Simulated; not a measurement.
# Be2Nb2P2, PBE: a self-consistent calculation at fixed positions

Program: an electronic-structure code (development build), plane waves with its own PAW datasets. The cell is a known structure type with other elements put in, then strained and with its atoms displaced. It was generated, and needn't be a real material.

## Input

Lengths are in Å, energies in eV and positions fractional. Keys for the starting density, mixing and convergence are left out.

```yaml
crystal:
  lattice:
    - [3.831982, -0.016583, 0.027779]
    - [-0.016583, 3.766843, -0.006272]
    - [0.046327, -0.010459, 6.468012]
  atoms:
    - { symbol: Be, position: [0.003885, 0.994265, 0.994594] }
    - { symbol: Be, position: [0.497868, 0.499421, 0.012344] }
    - { symbol: Nb, position: [0.477589, 0.022415, 0.668387] }
    - { symbol: Nb, position: [0.008731, 0.495379, 0.353935] }
    - { symbol: P, position: [0.509549, 0.99535, 0.209946] }
    - { symbol: P, position: [0.992887, 0.519816, 0.773133] }
kpoints:
  mp_grid: { grid: [5, 5, 3], shift: [0.5, 0.5, 0.0] }
magnetization:
  spin_polarized: false
scf:
  occupations: { method: fermi_dirac }
  lower_state_search: "off"
hamiltonian:
  pseudopotentials: { kind: paw }
  xc: pbe
basis:
  ecutwfc: 420
```

## Result

- Free energy: -10802.0441 eV per cell, -1800.3407 eV per atom (its zero depends on the PAW datasets)
- Energy extrapolated to zero smearing: -10801.9715 eV per cell
- Valence electrons: 40
- k-points at the start of the run: 38
- Spin: not polarised

Electrons near each atom are the smooth valence density's integral over a sphere (radii in Å: Be 1.31, Nb 1.40, P 1.39). The spheres may overlap, only waves up to 11 Å⁻¹ are summed, and the values aren't ionic charges.

| Atom | Electrons |
|---|---|
| Be 1 | 1.94 |
| Be 2 | 1.95 |
| Nb 3 | 11.13 |
| Nb 4 | 11.10 |
| P 5 | 4.66 |
| P 6 | 4.70 |

Long-wave Fourier components of the smooth valence density, as its integral over the cell times exp(-iG·r), in electrons:

| h k l | d, Å | Re | Im |
|---|---|---|---|
| 0 0 1 | 6.468 | -7.57 | 0.89 |
| 1 0 0 | 3.832 | 0.08 | -1.45 |
| 0 1 0 | 3.767 | -0.07 | -1.00 |
| 1 0 1 | 3.317 | -0.51 | -7.34 |
| 1 0 -1 | 3.276 | -1.76 | 8.85 |
| 0 1 -1 | 3.259 | 0.59 | -7.51 |
| 0 1 1 | 3.250 | 1.66 | 8.93 |
| 0 0 2 | 3.234 | -8.02 | 0.33 |
| 1 -1 0 | 2.698 | -13.6 | -1.31 |
| 1 1 0 | 2.675 | -13.7 | 0.32 |
| 1 -1 1 | 2.501 | 7.83 | 0.15 |
| 1 0 2 | 2.489 | 0.92 | 10.8 |
| 1 -1 -1 | 2.479 | 3.83 | 0.68 |
| 1 1 1 | 2.478 | 5.94 | -0.49 |

This state isn't known to be the ground state.
